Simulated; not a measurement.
# ReO6Sr2Gd, PBE +U: a self-consistent calculation at fixed positions

Program: an electronic-structure code (development build), plane waves with its own PAW datasets. The cell is a known structure type with other elements put in, then strained and with its atoms displaced. It was generated, and needn't be a real material.

## Input

Lengths are in Å, energies in eV and positions fractional. Keys for the starting density, mixing and convergence are left out.

```yaml
crystal:
  lattice:
    - [-0.007886, 5.911952, -0.008725]
    - [5.821838, -0.007886, 0.050078]
    - [2.871045, 2.958294, -4.185894]
  atoms:
    - { symbol: Re, position: [0.475324, 0.511297, 0.013857] }
    - { symbol: O, position: [0.254463, 0.243704, 0.484082] }
    - { symbol: O, position: [0.7481, 0.737033, 0.505989] }
    - { symbol: O, position: [0.220679, 0.299376, 0.996519] }
    - { symbol: O, position: [0.304108, 0.783074, 0.00425] }
    - { symbol: O, position: [0.790968, 0.702197, 0.990879] }
    - { symbol: O, position: [0.717066, 0.234575, 0.982743] }
    - { symbol: Sr, position: [0.761098, 0.265717, 0.49859] }
    - { symbol: Sr, position: [0.228212, 0.754752, 0.503636] }
    - { symbol: Gd, position: [0.009692, 0.993817, 0.994413] }
kpoints:
  mp_grid: { grid: [4, 4, 4], shift: [0.0, 0.0, 0.0] }
magnetization:
  spin_polarized: false
scf:
  occupations: { method: gaussian, width: 0.0696 }
hamiltonian:
  pseudopotentials: { kind: paw }
  xc: pbe
  hubbard:
    projectors: all-electron-ortho-atomic
    sites:
      - { species: Gd, l: f, u: 4.64, j: 0.49 }
      - { species: Re, l: d, u: 2.55, j: 0.57 }
basis:
  ecutwfc: 420
```

## Result

- Free energy: -30691.9047 eV per cell, -3069.1905 eV per atom (its zero depends on the PAW datasets)
- Energy extrapolated to zero smearing: -30691.8964 eV per cell
- Valence electrons: 89
- k-points at the start of the run: 36
- Spin: not polarised

Electrons near each atom are the smooth valence density's integral over a sphere (radii in Å: Re 1.40, O 0.95, Sr 1.40, Gd 1.40). The spheres may overlap, only waves up to 11 Å⁻¹ are summed, and the values aren't ionic charges.

| Atom | Electrons |
|---|---|
| Re 1 | 13.96 |
| O 2 | 5.70 |
| O 3 | 5.65 |
| O 4 | 5.69 |
| O 5 | 5.77 |
| O 6 | 5.69 |
| O 7 | 5.63 |
| Sr 8 | 7.99 |
| Sr 9 | 7.99 |
| Gd 10 | 16.38 |

Eigenvalues of the Hubbard occupation matrices (for one spin):

- Re 1 5d: 0.39 0.41 0.48 0.55 0.66
- Gd 10 4f: 0.00 0.02 0.03 0.63 0.99 0.99 0.99

Long-wave Fourier components of the smooth valence density, as its integral over the cell times exp(-iG·r), in electrons:

| h k l | d, Å | Re | Im |
|---|---|---|---|
| 1 0 1 | 4.844 | -0.42 | -1.00 |
| 1 0 0 | 4.830 | 3.59 | -2.29 |
| 0 1 0 | 4.826 | 0.43 | 1.25 |
| 0 1 1 | 4.749 | 1.53 | 2.45 |
| 0 0 1 | 4.206 | 21.6 | 0.16 |
| 1 -1 0 | 4.153 | 20.0 | -1.12 |
| 1 1 1 | 4.142 | 20.3 | 0.81 |
| 1 -1 1 | 2.977 | 17.5 | 1.39 |
| 1 1 0 | 2.966 | 17.6 | -0.93 |
| 2 0 1 | 2.956 | 20.5 | 2.47 |
| 1 1 2 | 2.937 | 16.9 | -2.25 |
| 1 -1 -1 | 2.934 | 16.5 | 2.77 |
| 0 2 1 | 2.911 | 20.0 | -0.13 |
| 0 1 -1 | 2.543 | 1.88 | -0.03 |

This state isn't known to be the ground state.
